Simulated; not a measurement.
# TbAl2Ge2S2CuSc, a composed functional: a self-consistent calculation at fixed positions

Program: an electronic-structure code (development build), plane waves with its own PAW datasets. The cell is a stack of two films. It was generated, and needn't be a real material.

## Input

Lengths are in Å, energies in eV and positions fractional. Keys for the starting density, mixing and convergence are left out.

```yaml
crystal:
  lattice:
    - [6.384908, 0.015208, 0.049107]
    - [-0.009501, -4.048897, -0.112154]
    - [0.059541, 0.217656, 7.714983]
  atoms:
    - { symbol: Tb, position: [0.867485, 0.963526, 0.118175] }
    - { symbol: Al, position: [0.451894, 0.503327, 0.304252] }
    - { symbol: Al, position: [0.231769, 0.9501, 0.447337] }
    - { symbol: Ge, position: [0.134719, 0.486996, 0.260288] }
    - { symbol: Ge, position: [0.591401, 0.001317, 0.423948] }
    - { symbol: S, position: [0.90749, 0.490548, 0.604111] }
    - { symbol: S, position: [0.362143, 0.02064, 0.773425] }
    - { symbol: Cu, position: [0.519479, 0.477088, 0.60282] }
    - { symbol: Sc, position: [0.072349, 0.468376, 0.868483] }
kpoints:
  mp_grid: { grid: [3, 5, 3], shift: [0.5, 0.5, 0.0] }
magnetization:
  spin_polarized: false
scf:
  occupations: { method: fermi_dirac }
  lower_state_search: "off"
hamiltonian:
  pseudopotentials: { kind: paw }
  xc: { exchange: { b88: 0.47, slater: 0.53 }, correlation: pbe }
basis:
  ecutwfc: 420
```

## Result

- Free energy: -29748.1743 eV per cell, -3305.3527 eV per atom (its zero depends on the PAW datasets)
- Energy extrapolated to zero smearing: -29747.6971 eV per cell
- Valence electrons: 95
- k-points at the start of the run: 23
- Spin: not polarised

Electrons near each atom are the smooth valence density's integral over a sphere (radii in Å: Tb 1.40, Al 1.40, Ge 1.40, S 1.32, Cu 1.40, Sc 1.40). The spheres may overlap, only waves up to 11 Å⁻¹ are summed, and the values aren't ionic charges.

| Atom | Electrons |
|---|---|
| Tb 1 | 16.91 |
| Al 2 | 2.79 |
| Al 3 | 2.22 |
| Ge 4 | 13.37 |
| Ge 5 | 13.33 |
| S 6 | 5.26 |
| S 7 | 5.19 |
| Cu 8 | 18.62 |
| Sc 9 | 9.60 |

Long-wave Fourier components of the smooth valence density, as its integral over the cell times exp(-iG·r), in electrons:

| h k l | d, Å | Re | Im |
|---|---|---|---|
| 0 0 1 | 7.705 | -14.0 | -7.15 |
| 1 0 0 | 6.384 | -1.00 | 3.93 |
| 1 0 1 | 4.953 | 35.7 | -15.8 |
| 1 0 -1 | 4.880 | 27.6 | 11.9 |
| 0 1 0 | 4.044 | -10.2 | -2.02 |
| 0 0 2 | 3.853 | -2.43 | -12.2 |
| 0 1 -1 | 3.666 | 6.71 | 18.7 |
| 0 1 1 | 3.501 | 14.9 | -12.5 |
| 1 -1 0 | 3.423 | 0.77 | 16.5 |
| 1 1 0 | 3.410 | -5.27 | 21.6 |
| 1 0 2 | 3.321 | 0.63 | 16.9 |
| 1 0 -2 | 3.277 | -25.8 | 12.1 |
| 1 -1 1 | 3.194 | 19.8 | 11.1 |
| 2 0 0 | 3.192 | 21.0 | -9.86 |

This state isn't known to be the ground state.
